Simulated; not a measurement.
# Gd2Ru4Si2C2, r2SCAN +U: a self-consistent calculation at fixed positions

Program: an electronic-structure code (development build), plane waves with its own PAW datasets. The cell is strained, with displaced atoms. It was generated, and needn't be a real material.

## Input

Lengths are in Å, energies in eV and positions fractional. Keys for the starting density, mixing and convergence are left out.

```yaml
crystal:
  lattice:
    - [3.791899, 0.042365, 0.10085]
    - [1.83473, -5.70167, 0.129429]
    - [-0.188455, 0.102165, -7.070324]
  atoms:
    - { symbol: Gd, position: [0.060382, 0.897819, 0.743572], spin: 7.0 }
    - { symbol: Gd, position: [0.964105, 0.086105, 0.25078], spin: -7.0 }
    - { symbol: Ru, position: [0.668481, 0.675632, 0.443964], spin: 2.0 }
    - { symbol: Ru, position: [0.346872, 0.311979, 0.943649], spin: -2.0 }
    - { symbol: Ru, position: [0.341665, 0.327852, 0.550399], spin: 2.0 }
    - { symbol: Ru, position: [0.681233, 0.66879, 0.056414], spin: -2.0 }
    - { symbol: Si, position: [0.76958, 0.466663, 0.756159], spin: 0.0 }
    - { symbol: Si, position: [0.225298, 0.529759, 0.247717], spin: 0.0 }
    - { symbol: C, position: [0.501898, 0.001845, 0.002569], spin: 0.0 }
    - { symbol: C, position: [0.501068, 0.998329, 0.491569], spin: 0.0 }
kpoints:
  mp_grid: { grid: [5, 3, 3], shift: [0.5, 0.0, 0.0] }
magnetization:
  spin_polarized: true
scf:
  occupations: { method: fermi_dirac }
hamiltonian:
  pseudopotentials: { kind: paw }
  xc: r2scan
  hubbard:
    projectors: all-electron-ortho-atomic
    sites: [{ species: Gd, l: f, u_eff: 4.74 }]
basis:
  ecutwfc: 500
```

## Result

- Free energy: -44042.6889 eV per cell, -4404.2689 eV per atom (its zero depends on the PAW datasets)
- Energy extrapolated to zero smearing: -44042.6097 eV per cell
- Valence electrons: 116
- k-points at the start of the run: 23
- Spin: collinear
- Total spin moment of the cell: about 0.0 μB

Electrons near each atom are the smooth valence density's integral over a sphere (radii in Å: Gd 1.40, Ru 1.40, Si 1.40, C 1.06). The spheres may overlap, only waves up to 11 Å⁻¹ are summed, and the values aren't ionic charges. The spin moments are the program's own, from other spheres that don't overlap.

| Atom | Electrons | Spin moment, μB |
|---|---|---|
| Gd 1 | 15.69 | 7.01 |
| Gd 2 | 15.73 | -6.99 |
| Ru 3 | 15.60 | -0.01 |
| Ru 4 | 15.64 | 0.00 |
| Ru 5 | 15.53 | 0.01 |
| Ru 6 | 15.55 | -0.01 |
| Si 7 | 3.88 | -0.01 |
| Si 8 | 3.93 | 0.01 |
| C 9 | 4.03 | 0.00 |
| C 10 | 4.02 | 0.00 |

Long-wave Fourier components of the smooth valence density, as the integral over the cell of the density times exp(-iG·r), in electrons:

| h k l | d, Å | Re | Im |
|---|---|---|---|
| 0 0 1 | 7.061 | -0.74 | -0.76 |
| 0 1 0 | 5.720 | 1.51 | 0.61 |
| 0 1 -1 | 4.509 | -0.96 | -0.59 |
| 0 1 1 | 4.383 | 1.11 | -1.36 |
| 1 0 0 | 3.620 | -5.00 | -0.33 |
| 1 1 0 | 3.571 | -6.73 | 0.30 |
| 0 0 2 | 3.530 | 12.8 | 0.05 |
| 1 0 -1 | 3.278 | -15.9 | 1.81 |
| 1 1 -1 | 3.266 | 14.0 | -1.32 |
| 1 0 1 | 3.168 | 15.7 | -0.09 |
| 1 1 1 | 3.112 | -16.1 | 0.67 |
| 0 1 -2 | 3.044 | -25.3 | -1.65 |
| 0 1 2 | 2.966 | -22.3 | -1.40 |
| 0 2 0 | 2.860 | -8.62 | -0.40 |

This state isn't known to be the ground state.
